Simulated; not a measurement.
# TiPdAu2, PBE: a self-consistent calculation at fixed positions

Program: an electronic-structure code (development build), plane waves with its own PAW datasets. The cell is a known structure type with other elements put in, then strained and with its atoms displaced. It was generated, and needn't be a real material.

## Input

Lengths are in Å, energies in eV and positions fractional. Keys for the starting density, mixing and convergence are left out.

```yaml
crystal:
  lattice:
    - [0.003736, 3.175217, 3.177524]
    - [3.177633, 0.00257, 3.178691]
    - [3.179598, 3.178348, 0.000604]
  atoms:
    - { symbol: Ti, position: [0.397524, 0.528344, 0.517069] }
    - { symbol: Pd, position: [0.007152, 0.009244, 0.02813] }
    - { symbol: Au, position: [0.23885, 0.163186, 0.228156] }
    - { symbol: Au, position: [0.624002, 0.866458, 0.706709] }
kpoints:
  mp_grid: { grid: [5, 5, 5], shift: [0.5, 0.0, 0.0] }
magnetization:
  spin_polarized: false
scf:
  occupations: { method: fermi_dirac }
  lower_state_search: "off"
hamiltonian:
  pseudopotentials: { kind: paw }
  xc: pbe
basis:
  ecutwfc: 420
```

## Result

- Free energy: -35768.1980 eV per cell, -8942.0495 eV per atom (its zero depends on the PAW datasets)
- Energy extrapolated to zero smearing: -35768.1403 eV per cell
- Valence electrons: 68
- k-points at the start of the run: 63
- Spin: not polarised

Electrons near each atom are the smooth valence density's integral over a sphere (radii in Å: Ti 1.40, Pd 1.40, Au 1.40). The spheres may overlap, only waves up to 11 Å⁻¹ are summed, and the values aren't ionic charges.

| Atom | Electrons |
|---|---|
| Ti 1 | 11.14 |
| Pd 2 | 18.03 |
| Au 3 | 18.47 |
| Au 4 | 18.32 |

Long-wave Fourier components of the smooth valence density, as its integral over the cell times exp(-iG·r), in electrons:

| h k l | d, Å | Re | Im |
|---|---|---|---|
| 1 1 1 | 3.671 | 0.15 | -9.59 |
| 0 0 1 | 3.670 | 3.03 | -1.83 |
| 0 1 0 | 3.667 | 21.2 | -0.79 |
| 1 0 0 | 3.665 | -2.05 | -9.65 |
| 1 1 0 | 3.178 | -3.38 | -5.66 |
| 0 1 1 | 3.177 | -1.38 | -7.27 |
| 1 0 1 | 3.175 | 0.42 | -12.0 |
| 1 1 2 | 2.248 | 25.4 | 8.86 |
| 1 2 1 | 2.247 | 23.5 | 2.90 |
| 0 1 -1 | 2.246 | 26.3 | -3.11 |
| 1 0 -1 | 2.246 | 28.4 | 8.55 |
| 2 1 1 | 2.246 | 20.5 | 15.6 |
| 1 -1 0 | 2.244 | 20.2 | 8.64 |
| 1 2 2 | 1.917 | 8.81 | 1.88 |

This state isn't known to be the ground state.
